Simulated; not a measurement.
# Ca4H4Br4, PBE: a self-consistent calculation at fixed positions

Program: an electronic-structure code (development build), plane waves with its own PAW datasets. The cell is strained, with displaced atoms. It was generated, and needn't be a real material.

## Input

Lengths are in Å, energies in eV and positions fractional. Keys for the starting density, mixing and convergence are left out.

```yaml
crystal:
  lattice:
    - [7.737509, 0.01524, -0.027588]
    - [0.00762, 3.886514, -0.006811]
    - [3.840469, -0.006347, 7.902852]
  atoms:
    - { symbol: Ca, position: [0.453268, 0.503775, 0.150306] }
    - { symbol: Ca, position: [0.942951, 0.527361, 0.145306] }
    - { symbol: Ca, position: [0.336002, 0.949998, 0.889733] }
    - { symbol: Ca, position: [0.82831, 0.026459, 0.858817] }
    - { symbol: H, position: [0.019344, 0.926833, 0.962919] }
    - { symbol: H, position: [0.47921, 0.011022, 0.004722] }
    - { symbol: H, position: [0.255683, 0.513147, 0.999236] }
    - { symbol: H, position: [0.741635, 0.421819, 0.984566] }
    - { symbol: Br, position: [0.177963, 0.49712, 0.663682] }
    - { symbol: Br, position: [0.661634, 0.519279, 0.654642] }
    - { symbol: Br, position: [0.068449, 0.023287, 0.346686] }
    - { symbol: Br, position: [0.600254, 0.001025, 0.317203] }
kpoints:
  mp_grid: { grid: [3, 5, 3], shift: [0.5, 0.0, 0.5] }
magnetization:
  spin_polarized: false
scf:
  occupations: { method: fermi_dirac }
  lower_state_search: "off"
hamiltonian:
  pseudopotentials: { kind: paw }
  xc: pbe
basis:
  ecutwfc: 420
```

## Result

- Free energy: -18477.4807 eV per cell, -1539.7901 eV per atom (its zero depends on the PAW datasets)
- Energy extrapolated to zero smearing: -18477.4807 eV per cell
- Valence electrons: 72
- k-points at the start of the run: 23
- Spin: not polarised

Electrons near each atom are the smooth valence density's integral over a sphere (radii in Å: Ca 1.40, H 0.66, Br 1.40). The spheres may overlap, only waves up to 11 Å⁻¹ are summed, and the values aren't ionic charges.

| Atom | Electrons |
|---|---|
| Ca 1 | 8.46 |
| Ca 2 | 8.43 |
| Ca 3 | 8.62 |
| Ca 4 | 8.51 |
| H 5 | 0.69 |
| H 6 | 0.73 |
| H 7 | 0.71 |
| H 8 | 0.73 |
| Br 9 | 6.07 |
| Br 10 | 6.08 |
| Br 11 | 6.07 |
| Br 12 | 6.11 |

Long-wave Fourier components of the smooth valence density, as its integral over the cell times exp(-iG·r), in electrons:

| h k l | d, Å | Re | Im |
|---|---|---|---|
| 0 0 1 | 7.917 | 14.2 | -1.56 |
| 1 0 0 | 6.971 | -0.53 | 1.15 |
| 1 0 1 | 6.932 | -0.83 | -0.42 |
| 1 0 -1 | 4.375 | -1.83 | -1.13 |
| 1 0 2 | 4.346 | -0.20 | -1.40 |
| 0 0 2 | 3.958 | -8.21 | 0.18 |
| 0 1 0 | 3.886 | -0.33 | 2.08 |
| 2 0 1 | 3.869 | -0.04 | -0.31 |
| 0 1 -1 | 3.494 | 1.77 | -4.34 |
| 2 0 0 | 3.486 | 3.09 | 5.73 |
| 0 1 1 | 3.484 | 1.14 | 7.68 |
| 2 0 2 | 3.466 | -6.31 | -5.26 |
| 1 1 0 | 3.402 | 2.78 | -0.15 |
| 1 1 1 | 3.393 | 1.87 | 1.78 |

This state isn't known to be the ground state.
